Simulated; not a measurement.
# Zr2Ga2Ni4, r2SCAN: a self-consistent calculation at fixed positions

Program: an electronic-structure code (development build), plane waves with its own PAW datasets. The cell is strained, with displaced atoms. It was generated, and needn't be a real material.

## Input

Lengths are in Å, energies in eV and positions fractional. Keys for the starting density, mixing and convergence are left out.

```yaml
crystal:
  lattice:
    - [-2.984596, 6.298551, 3.158673]
    - [3.008274, 0.05182, 3.07871]
    - [3.069381, 3.196311, -0.009287]
  atoms:
    - { symbol: Zr, position: [0.23973, 0.738652, 0.524739] }
    - { symbol: Zr, position: [0.73709, 0.23987, 0.506493] }
    - { symbol: Ga, position: [0.989724, 0.970599, 0.003964] }
    - { symbol: Ga, position: [0.508387, 0.489766, 0.987606] }
    - { symbol: Ni, position: [0.121503, 0.373154, 0.249975] }
    - { symbol: Ni, position: [0.632261, 0.868235, 0.22904] }
    - { symbol: Ni, position: [0.384218, 0.132317, 0.76141] }
    - { symbol: Ni, position: [0.872974, 0.618096, 0.758098] }
kpoints:
  mp_grid: { grid: [3, 5, 5], shift: [0.0, 0.5, 0.5] }
magnetization:
  spin_polarized: false
scf:
  occupations: { method: fermi_dirac, width: 0.0277 }
  lower_state_search: "off"
hamiltonian:
  pseudopotentials: { kind: paw }
  xc: r2scan
basis:
  ecutwfc: 500
```

## Result

- Free energy: -39355.6410 eV per cell, -4919.4551 eV per atom (its zero depends on the PAW datasets)
- Energy extrapolated to zero smearing: -39355.6331 eV per cell
- Valence electrons: 122
- k-points at the start of the run: 38
- Spin: not polarised

Electrons near each atom are the smooth valence density's integral over a sphere (radii in Å: Zr 1.40, Ga 1.40, Ni 1.38). The spheres may overlap, only waves up to 11 Å⁻¹ are summed, and the values aren't ionic charges.

| Atom | Electrons |
|---|---|
| Zr 1 | 10.04 |
| Zr 2 | 10.16 |
| Ga 3 | 12.17 |
| Ga 4 | 12.16 |
| Ni 5 | 17.69 |
| Ni 6 | 17.79 |
| Ni 7 | 17.73 |
| Ni 8 | 17.77 |

Long-wave Fourier components of the smooth valence density, as the integral over the cell of the density times exp(-iG·r), in electrons:

| h k l | d, Å | Re | Im |
|---|---|---|---|
| 1 0 0 | 7.158 | -0.19 | 3.08 |
| 1 0 1 | 3.810 | -0.78 | -0.14 |
| 0 1 0 | 3.706 | -1.49 | 0.56 |
| 0 1 1 | 3.688 | 1.82 | 0.85 |
| 0 0 1 | 3.612 | 9.51 | 2.01 |
| 1 1 1 | 3.596 | 0.55 | 2.61 |
| 2 0 0 | 3.579 | 6.38 | -1.88 |
| 1 -1 0 | 3.517 | 6.19 | -2.47 |
| 2 0 1 | 3.159 | -24.6 | 3.12 |
| 1 1 0 | 3.103 | -25.1 | 4.40 |
| 1 -1 -1 | 3.032 | -24.7 | 0.36 |
| 2 1 1 | 2.885 | 3.32 | 4.16 |
| 1 0 -1 | 2.847 | -1.75 | 4.34 |
| 2 -1 0 | 2.797 | -0.63 | 3.08 |

This state isn't known to be the ground state. Spin polarisation was switched off, and a magnetic state may lie much lower.
